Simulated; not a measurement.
# Li4F4, a composed functional: a self-consistent calculation at fixed positions

Program: an electronic-structure code (development build), plane waves with its own PAW datasets. The cell is disordered. It was generated, and needn't be a real material.

## Input

Lengths are in Å, energies in eV and positions fractional. Keys for the starting density, mixing and convergence are left out.

```yaml
crystal:
  lattice:
    - [4.277175, 0.562311, -0.188162]
    - [-0.524447, 4.60903, -0.092766]
    - [-0.391365, 0.280261, 3.429915]
  atoms:
    - { symbol: Li, position: [0.977643, 0.389018, 0.505291] }
    - { symbol: Li, position: [0.232524, 0.862412, 0.542075] }
    - { symbol: Li, position: [0.488534, 0.398011, 0.901631] }
    - { symbol: Li, position: [0.635137, 0.869539, 0.118751] }
    - { symbol: F, position: [0.571422, 0.196686, 0.43605] }
    - { symbol: F, position: [0.223465, 0.069725, 0.018549] }
    - { symbol: F, position: [0.815692, 0.755055, 0.663262] }
    - { symbol: F, position: [0.900673, 0.198394, 0.011784] }
kpoints:
  mp_grid: { grid: [4, 4, 5], shift: [0.5, 0.0, 0.0] }
magnetization:
  spin_polarized: false
scf:
  occupations: { method: gaussian, width: 0.1023 }
  lower_state_search: "off"
hamiltonian:
  pseudopotentials: { kind: paw }
  xc: { exchange: { rpbe: 0.41, rpw86: 0.59 }, correlation: pbesol }
basis:
  ecutwfc: 420
```

## Result

- Free energy: -4085.0841 eV per cell, -510.6355 eV per atom (its zero depends on the PAW datasets)
- Energy extrapolated to zero smearing: -4085.0828 eV per cell
- Valence electrons: 40
- k-points at the start of the run: 40
- Spin: not polarised

Electrons near each atom are the smooth valence density's integral over a sphere (radii in Å: Li 1.40, F 0.96). The spheres may overlap, only waves up to 11 Å⁻¹ are summed, and the values aren't ionic charges.

| Atom | Electrons |
|---|---|
| Li 1 | 3.46 |
| Li 2 | 3.29 |
| Li 3 | 3.46 |
| Li 4 | 3.76 |
| F 5 | 6.78 |
| F 6 | 6.89 |
| F 7 | 6.73 |
| F 8 | 6.90 |

Long-wave Fourier components of the smooth valence density, as its integral over the cell times exp(-iG·r), in electrons:

| h k l | d, Å | Re | Im |
|---|---|---|---|
| 0 1 0 | 4.625 | 9.68 | -7.96 |
| 1 0 0 | 4.271 | 1.62 | 5.75 |
| 0 0 1 | 3.417 | 2.39 | 2.03 |
| 1 1 0 | 3.185 | -1.55 | -1.84 |
| 1 -1 0 | 3.093 | 1.41 | -5.02 |
| 1 0 -1 | 2.882 | 6.49 | -7.76 |
| 0 1 1 | 2.855 | -1.26 | -8.10 |
| 0 1 -1 | 2.653 | 10.4 | -2.65 |
| 1 -1 -1 | 2.497 | 3.68 | 0.23 |
| 1 0 1 | 2.496 | 1.76 | -1.10 |
| 1 1 -1 | 2.398 | 4.83 | -7.79 |
| 0 2 0 | 2.313 | -8.65 | -2.33 |
| 1 1 1 | 2.267 | 2.84 | -10.9 |
| 2 0 0 | 2.135 | -1.65 | 1.41 |

This state isn't known to be the ground state.
